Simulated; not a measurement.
# SnBe3N, PBE: a self-consistent calculation at fixed positions

Program: an electronic-structure code (development build), plane waves with its own PAW datasets. The cell is a known structure type with other elements put in, at an estimated volume. It was generated, and needn't be a real material.

## Input

Lengths are in Å, energies in eV and positions fractional. Keys for the starting density, mixing and convergence are left out.

```yaml
crystal:
  lattice:
    - [3.752174, 0.0, 0.0]
    - [0.0, 3.752174, 0.0]
    - [0.0, 0.0, 3.752174]
  atoms:
    - { symbol: Sn, position: [0.0, 0.0, 0.0] }
    - { symbol: Be, position: [0.0, 0.5, 0.5] }
    - { symbol: Be, position: [0.5, 0.0, 0.5] }
    - { symbol: Be, position: [0.5, 0.5, 0.0] }
    - { symbol: "N", position: [0.5, 0.5, 0.5] }
kpoints:
  mp_grid: { grid: [5, 5, 5], shift: [0.0, 0.0, 0.0] }
magnetization:
  spin_polarized: false
scf:
  occupations: { method: fermi_dirac, width: 0.0127 }
  lower_state_search: "off"
hamiltonian:
  pseudopotentials: { kind: paw }
  xc: pbe
basis:
  ecutwfc: 420
```

## Result

- Free energy: -6685.2193 eV per cell, -1337.0439 eV per atom (its zero depends on the PAW datasets)
- Energy extrapolated to zero smearing: -6685.2191 eV per cell
- Valence electrons: 25
- k-points at the start of the run: 10
- Spin: not polarised

Electrons near each atom are the smooth valence density's integral over a sphere (radii in Å: Sn 1.40, Be 1.31, N 1.02). The spheres may overlap, only waves up to 11 Å⁻¹ are summed, and the values aren't ionic charges.

| Atom | Electrons |
|---|---|
| Sn 1 | 12.63 |
| Be 2 | 2.23 |
| Be 3 | 2.23 |
| Be 4 | 2.23 |
| N 5 | 4.98 |

Long-wave Fourier components of the smooth valence density, as its integral over the cell times exp(-iG·r), in electrons:

| h k l | d, Å | Re | Im |
|---|---|---|---|
| 0 0 1 | 3.752 | 4.91 | 0.00 |
| 0 1 0 | 3.752 | 4.91 | 0.00 |
| 1 0 0 | 3.752 | 4.91 | 0.00 |
| 0 1 1 | 2.653 | 10.0 | 0.00 |
| 0 1 -1 | 2.653 | 10.0 | 0.00 |
| 1 0 1 | 2.653 | 10.0 | 0.00 |
| 1 0 -1 | 2.653 | 10.0 | 0.00 |
| 1 1 0 | 2.653 | 10.0 | 0.00 |
| 1 -1 0 | 2.653 | 10.0 | 0.00 |
| 1 1 1 | 2.166 | 3.61 | 0.00 |
| 1 1 -1 | 2.166 | 3.61 | 0.00 |
| 1 -1 1 | 2.166 | 3.61 | 0.00 |
| 1 -1 -1 | 2.166 | 3.61 | 0.00 |
| 0 0 2 | 1.876 | 6.54 | 0.00 |

This state isn't known to be the ground state.
